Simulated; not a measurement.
# Si2OAu2, PBE: a self-consistent calculation at fixed positions

Program: an electronic-structure code (development build), plane waves with its own PAW datasets. The cell is a known structure type with other elements put in, then strained and with its atoms displaced. It was generated, and needn't be a real material.

## Input

Lengths are in Å, energies in eV and positions fractional. Keys for the starting density, mixing and convergence are left out.

```yaml
crystal:
  lattice:
    - [0.025023, 3.990076, 0.031491]
    - [3.963005, 0.025023, 0.002976]
    - [1.990433, 1.96966, -4.767336]
  atoms:
    - { symbol: Si, position: [0.41282, 0.382777, 0.219129] }
    - { symbol: Si, position: [0.571234, 0.640001, 0.744851] }
    - { symbol: O, position: [0.01013, 0.03139, 0.982552] }
    - { symbol: Au, position: [0.759235, 0.267876, 0.494808] }
    - { symbol: Au, position: [0.248684, 0.745382, 0.473608] }
kpoints:
  mp_grid: { grid: [5, 5, 4], shift: [0.5, 0.0, 0.5] }
magnetization:
  spin_polarized: false
scf:
  occupations: { method: fermi_dirac }
  lower_state_search: "off"
hamiltonian:
  pseudopotentials: { kind: paw }
  xc: pbe
basis:
  ecutwfc: 420
```

## Result

- Free energy: -28132.0875 eV per cell, -5626.4175 eV per atom (its zero depends on the PAW datasets)
- Energy extrapolated to zero smearing: -28132.0487 eV per cell
- Valence electrons: 52
- k-points at the start of the run: 50
- Spin: not polarised

Electrons near each atom are the smooth valence density's integral over a sphere (radii in Å: Si 1.40, O 0.95, Au 1.40). The spheres may overlap, only waves up to 11 Å⁻¹ are summed, and the values aren't ionic charges.

| Atom | Electrons |
|---|---|
| Si 1 | 3.94 |
| Si 2 | 4.03 |
| O 3 | 5.31 |
| Au 4 | 18.33 |
| Au 5 | 18.36 |

Long-wave Fourier components of the smooth valence density, as its integral over the cell times exp(-iG·r), in electrons:

| h k l | d, Å | Re | Im |
|---|---|---|---|
| 0 0 1 | 4.784 | -24.8 | -2.41 |
| 1 0 0 | 3.703 | 2.94 | -0.48 |
| 0 1 0 | 3.663 | 0.73 | -0.72 |
| 1 0 1 | 3.662 | 0.56 | -0.26 |
| 0 1 1 | 3.659 | 6.13 | -0.32 |
| 1 1 1 | 2.829 | -15.8 | -1.18 |
| 1 -1 0 | 2.794 | -16.0 | 0.41 |
| 1 0 -1 | 2.511 | 4.95 | -0.77 |
| 0 1 -1 | 2.486 | 4.36 | -1.28 |
| 0 1 2 | 2.483 | 0.55 | -0.44 |
| 1 0 2 | 2.472 | 7.52 | 1.33 |
| 1 1 0 | 2.448 | 22.6 | -2.23 |
| 1 -1 -1 | 2.423 | 22.5 | -1.45 |
| 1 1 2 | 2.422 | 21.5 | 2.19 |

This state isn't known to be the ground state.
